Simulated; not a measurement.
# RbZn3P3, PBE: a self-consistent calculation at fixed positions

Program: an electronic-structure code (development build), plane waves with its own PAW datasets. The cell is a crystal's, with a point defect. It was generated, and needn't be a real material.

## Input

Lengths are in Å, energies in eV and positions fractional. Keys for the starting density, mixing and convergence are left out.

```yaml
crystal:
  lattice:
    - [3.891001, 0.009386, -0.043753]
    - [0.009386, 4.098539, 0.001398]
    - [-0.10853, 0.003468, 9.8003]
  atoms:
    - { symbol: Rb, position: [0.003422, 0.020678, 0.505941] }
    - { symbol: Zn, position: [0.440942, 0.964573, 0.14403] }
    - { symbol: Zn, position: [0.979513, 0.479878, 0.844636] }
    - { symbol: Zn, position: [0.525992, 0.990526, 0.834376] }
    - { symbol: P, position: [0.500451, 0.53365, 0.274773] }
    - { symbol: P, position: [0.478713, 0.496525, 0.70661] }
    - { symbol: P, position: [0.984606, 0.98092, 0.008842] }
kpoints:
  mp_grid: { grid: [5, 5, 2], shift: [0.5, 0.5, 0.5] }
magnetization:
  spin_polarized: false
scf:
  occupations: { method: fermi_dirac }
  lower_state_search: "off"
hamiltonian:
  pseudopotentials: { kind: paw }
  xc: pbe
basis:
  ecutwfc: 420
```

## Result

- Free energy: -15491.7351 eV per cell, -2213.1050 eV per atom (its zero depends on the PAW datasets)
- Energy extrapolated to zero smearing: -15491.6734 eV per cell
- Valence electrons: 60
- k-points at the start of the run: 25
- Spin: not polarised

Electrons near each atom are the smooth valence density's integral over a sphere (radii in Å: Rb 1.40, Zn 1.40, P 1.39). The spheres may overlap, only waves up to 11 Å⁻¹ are summed, and the values aren't ionic charges.

| Atom | Electrons |
|---|---|
| Rb 1 | 7.48 |
| Zn 2 | 11.57 |
| Zn 3 | 11.42 |
| Zn 4 | 11.39 |
| P 5 | 4.25 |
| P 6 | 4.60 |
| P 7 | 4.58 |

Long-wave Fourier components of the smooth valence density, as its integral over the cell times exp(-iG·r), in electrons:

| h k l | d, Å | Re | Im |
|---|---|---|---|
| 0 0 1 | 9.799 | 13.8 | 10.3 |
| 0 0 2 | 4.899 | -7.72 | 6.86 |
| 0 1 0 | 4.098 | 12.1 | 1.65 |
| 1 0 0 | 3.890 | -6.12 | -0.90 |
| 0 1 1 | 3.782 | 6.45 | -5.00 |
| 0 1 -1 | 3.780 | 0.87 | 8.67 |
| 1 0 -1 | 3.644 | -1.76 | -6.78 |
| 1 0 1 | 3.588 | -10.8 | 6.33 |
| 0 0 3 | 3.266 | -25.3 | -1.09 |
| 0 1 2 | 3.145 | 8.98 | -9.65 |
| 0 1 -2 | 3.142 | 4.48 | 7.66 |
| 1 0 -2 | 3.080 | 17.7 | -8.17 |
| 1 0 2 | 3.014 | 6.64 | 7.94 |
| 1 1 0 | 2.828 | -14.3 | -6.11 |

This state isn't known to be the ground state.
